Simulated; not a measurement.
# Si6Zr3Cu4, r2SCAN: a self-consistent calculation at fixed positions

Program: an electronic-structure code (development build), plane waves with its own PAW datasets. The cell is strained, with displaced atoms. It was generated, and needn't be a real material.

## Input

Lengths are in Å, energies in eV and positions fractional. Keys for the starting density, mixing and convergence are left out.

```yaml
crystal:
  lattice:
    - [0.007752, 3.813402, -0.003648]
    - [3.810655, 0.007752, -0.000148]
    - [1.909763, 1.92435, -14.405971]
  atoms:
    - { symbol: Si, position: [0.846703, 0.846714, 0.291438] }
    - { symbol: Si, position: [0.143181, 0.132857, 0.708845] }
    - { symbol: Zr, position: [0.01379, 0.999212, 0.999276] }
    - { symbol: Si, position: [0.758581, 0.239951, 0.502764] }
    - { symbol: Si, position: [0.247144, 0.751094, 0.500485] }
    - { symbol: Si, position: [0.459928, 0.452648, 0.082537] }
    - { symbol: Si, position: [0.544768, 0.54199, 0.917802] }
    - { symbol: Cu, position: [0.611666, 0.084331, 0.818096] }
    - { symbol: Cu, position: [0.090196, 0.585551, 0.817462] }
    - { symbol: Cu, position: [0.413716, 0.905893, 0.179374] }
    - { symbol: Cu, position: [0.921945, 0.408813, 0.178753] }
    - { symbol: Zr, position: [0.321802, 0.323855, 0.348474] }
    - { symbol: Zr, position: [0.676243, 0.678208, 0.650013] }
kpoints:
  mp_grid: { grid: [5, 5, 2], shift: [0.0, 0.5, 0.0] }
magnetization:
  spin_polarized: false
scf:
  occupations: { method: fermi_dirac }
  lower_state_search: "off"
hamiltonian:
  pseudopotentials: { kind: paw }
  xc: r2scan
basis:
  ecutwfc: 500
```

## Result

- Free energy: -42950.9306 eV per cell, -3303.9177 eV per atom (its zero depends on the PAW datasets)
- Energy extrapolated to zero smearing: -42950.8728 eV per cell
- Valence electrons: 136
- k-points at the start of the run: 26
- Spin: not polarised

Electrons near each atom are the smooth valence density's integral over a sphere (radii in Å: Si 1.40, Zr 1.40, Cu 1.40). The spheres may overlap, only waves up to 11 Å⁻¹ are summed, and the values aren't ionic charges.

| Atom | Electrons |
|---|---|
| Si 1 | 3.47 |
| Si 2 | 3.50 |
| Zr 3 | 9.89 |
| Si 4 | 3.28 |
| Si 5 | 3.29 |
| Si 6 | 3.66 |
| Si 7 | 3.63 |
| Cu 8 | 18.89 |
| Cu 9 | 18.89 |
| Cu 10 | 18.90 |
| Cu 11 | 18.90 |
| Zr 12 | 10.03 |
| Zr 13 | 10.06 |

Long-wave Fourier components of the smooth valence density, as its integral over the cell times exp(-iG·r), in electrons:

| h k l | d, Å | Re | Im |
|---|---|---|---|
| 0 0 1 | 14.404 | 26.7 | 0.38 |
| 0 0 2 | 7.202 | -38.5 | -1.02 |
| 0 0 3 | 4.801 | -41.2 | -1.45 |
| 1 0 1 | 3.781 | -2.53 | 0.73 |
| 1 0 0 | 3.780 | 1.33 | 0.46 |
| 0 1 1 | 3.778 | -0.96 | 0.40 |
| 0 1 0 | 3.778 | -0.32 | 0.54 |
| 0 0 4 | 3.601 | -11.8 | -0.66 |
| 1 0 2 | 3.546 | 12.9 | -0.46 |
| 0 1 2 | 3.542 | 15.8 | -0.10 |
| 0 1 -1 | 3.542 | 15.3 | -0.49 |
| 1 0 -1 | 3.542 | 18.3 | -1.06 |
| 1 0 3 | 3.183 | -4.60 | -2.14 |
| 0 1 3 | 3.179 | -3.46 | -0.01 |

This state isn't known to be the ground state.
